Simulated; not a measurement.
# GaHGeCaLaB6, r2SCAN: a self-consistent calculation at fixed positions

Program: an electronic-structure code (development build), plane waves with its own PAW datasets. The cell is a stack of two films. It was generated, and needn't be a real material.

## Input

Lengths are in Å, energies in eV and positions fractional. Keys for the starting density, mixing and convergence are left out.

```yaml
crystal:
  lattice:
    - [4.256228, -0.058443, -0.004825]
    - [-0.063006, 4.578991, 0.014162]
    - [-0.00953, 0.025945, 8.377827]
  atoms:
    - { symbol: Ga, position: [0.903308, 0.744063, 0.081372] }
    - { symbol: H, position: [0.902272, 0.100302, 0.078012] }
    - { symbol: Ge, position: [0.90813, 0.593271, 0.397563] }
    - { symbol: Ca, position: [0.408295, 0.1679, 0.236331] }
    - { symbol: La, position: [0.548025, 0.015226, 0.837039] }
    - { symbol: B, position: [0.756033, 0.494506, 0.598245] }
    - { symbol: B, position: [0.043453, 0.203642, 0.59481] }
    - { symbol: B, position: [0.347703, 0.506751, 0.59511] }
    - { symbol: B, position: [0.048766, 0.80588, 0.602018] }
    - { symbol: B, position: [0.054653, 0.500637, 0.922963] }
    - { symbol: B, position: [0.052474, 0.505114, 0.73634] }
kpoints:
  mp_grid: { grid: [4, 4, 2], shift: [0.5, 0.5, 0.5] }
magnetization:
  spin_polarized: false
scf:
  occupations: { method: fermi_dirac, width: 0.1376 }
  lower_state_search: "off"
hamiltonian:
  pseudopotentials: { kind: paw }
  xc: r2scan
basis:
  ecutwfc: 500
```

## Result

- Free energy: -17133.9708 eV per cell, -1557.6337 eV per atom (its zero depends on the PAW datasets)
- Energy extrapolated to zero smearing: -17133.9024 eV per cell
- Valence electrons: 67
- k-points at the start of the run: 16
- Spin: not polarised

Electrons near each atom are the smooth valence density's integral over a sphere (radii in Å: Ga 1.40, H 0.66, Ge 1.40, Ca 1.40, La 1.40, B 1.15). The spheres may overlap, only waves up to 11 Å⁻¹ are summed, and the values aren't ionic charges.

| Atom | Electrons |
|---|---|
| Ga 1 | 12.52 |
| H 2 | 0.66 |
| Ge 3 | 13.38 |
| Ca 4 | 8.36 |
| La 5 | 8.16 |
| B 6 | 3.55 |
| B 7 | 2.98 |
| B 8 | 3.10 |
| B 9 | 3.16 |
| B 10 | 3.05 |
| B 11 | 3.67 |

Long-wave Fourier components of the smooth valence density, as its integral over the cell times exp(-iG·r), in electrons:

| h k l | d, Å | Re | Im |
|---|---|---|---|
| 0 0 1 | 8.378 | -0.04 | -5.01 |
| 0 1 0 | 4.578 | -6.65 | 9.95 |
| 1 0 0 | 4.255 | 13.8 | 8.61 |
| 0 0 2 | 4.189 | 1.45 | -0.87 |
| 0 1 1 | 4.027 | 14.6 | 5.81 |
| 0 1 -1 | 4.007 | 8.54 | 0.33 |
| 1 0 -1 | 3.797 | -6.16 | 6.16 |
| 1 0 1 | 3.791 | -0.37 | -3.47 |
| 1 -1 0 | 3.160 | -3.81 | -20.7 |
| 0 1 2 | 3.100 | -5.07 | 7.03 |
| 0 1 -2 | 3.081 | -8.79 | 15.1 |
| 1 1 0 | 3.075 | -24.4 | 12.0 |
| 1 0 -2 | 2.988 | 14.7 | 9.14 |
| 1 0 2 | 2.982 | 10.8 | 4.43 |

This state isn't known to be the ground state.
